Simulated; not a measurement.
# RuCd6, PBE with spin-orbit coupling: a self-consistent calculation at fixed positions

Program: an electronic-structure code (development build), plane waves with its own PAW datasets. The cell is a crystal's, with a point defect. It was generated, and needn't be a real material.

## Input

Lengths are in Å, energies in eV and positions fractional. Keys for the starting density, mixing and convergence are left out.

```yaml
crystal:
  lattice:
    - [-0.001021, 4.278226, -0.007635]
    - [4.265287, -0.001021, -0.001385]
    - [2.134991, 2.154353, -8.805588]
  atoms:
    - { symbol: Ru, position: [0.915808, 0.944901, 0.213767] }
    - { symbol: Cd, position: [0.571996, 0.023442, 0.936402] }
    - { symbol: Cd, position: [0.097201, 0.497492, 0.001033] }
    - { symbol: Cd, position: [0.765202, 0.383537, 0.398769] }
    - { symbol: Cd, position: [0.282891, 0.744343, 0.473113] }
    - { symbol: Cd, position: [0.639259, 0.639824, 0.696356] }
    - { symbol: Cd, position: [0.395082, 0.355838, 0.250296] }
kpoints:
  mp_grid: { grid: [4, 4, 2], shift: [0.5, 0.0, 0.5] }
magnetization:
  noncollinear: true
  spin_orbit: true
scf:
  occupations: { method: fermi_dirac }
hamiltonian:
  pseudopotentials: { kind: paw_fr }
  xc: pbe
basis:
  ecutwfc: 420
```

## Result

- Free energy: -55420.1072 eV per cell, -7917.1582 eV per atom (its zero depends on the PAW datasets)
- Energy extrapolated to zero smearing: -55420.0464 eV per cell
- Valence electrons: 136
- k-points at the start of the run: 16
- Spin: spinor wavefunctions, with every site's spin moment under 0.01 μB

Electrons near each atom are the smooth valence density's integral over a sphere (radii in Å: Ru 1.40, Cd 1.40). The spheres may overlap, only waves up to 11 Å⁻¹ are summed, and the values aren't ionic charges.

| Atom | Electrons |
|---|---|
| Ru 1 | 14.98 |
| Cd 2 | 18.67 |
| Cd 3 | 18.78 |
| Cd 4 | 19.10 |
| Cd 5 | 18.82 |
| Cd 6 | 18.67 |
| Cd 7 | 19.02 |

Long-wave Fourier components of the smooth valence density, as its integral over the cell times exp(-iG·r), in electrons:

| h k l | d, Å | Re | Im |
|---|---|---|---|
| 0 0 1 | 8.801 | -0.42 | -22.9 |
| 0 0 2 | 4.401 | 7.51 | 16.8 |
| 1 0 1 | 4.161 | -3.60 | -16.1 |
| 1 0 0 | 4.154 | -15.4 | 6.67 |
| 0 1 1 | 4.146 | -8.16 | -10.2 |
| 0 1 0 | 4.145 | -21.1 | 6.54 |
| 1 0 2 | 3.463 | 6.40 | -25.5 |
| 0 1 2 | 3.451 | 13.6 | 9.94 |
| 1 0 -1 | 3.451 | 17.4 | 9.37 |
| 0 1 -1 | 3.449 | 34.5 | -14.2 |
| 1 -1 0 | 3.021 | -10.7 | 4.62 |
| 1 1 1 | 3.020 | -15.2 | 11.9 |
| 0 0 3 | 2.934 | 16.3 | 6.71 |
| 1 -1 1 | 2.859 | -11.9 | 9.52 |

This state isn't known to be the ground state.
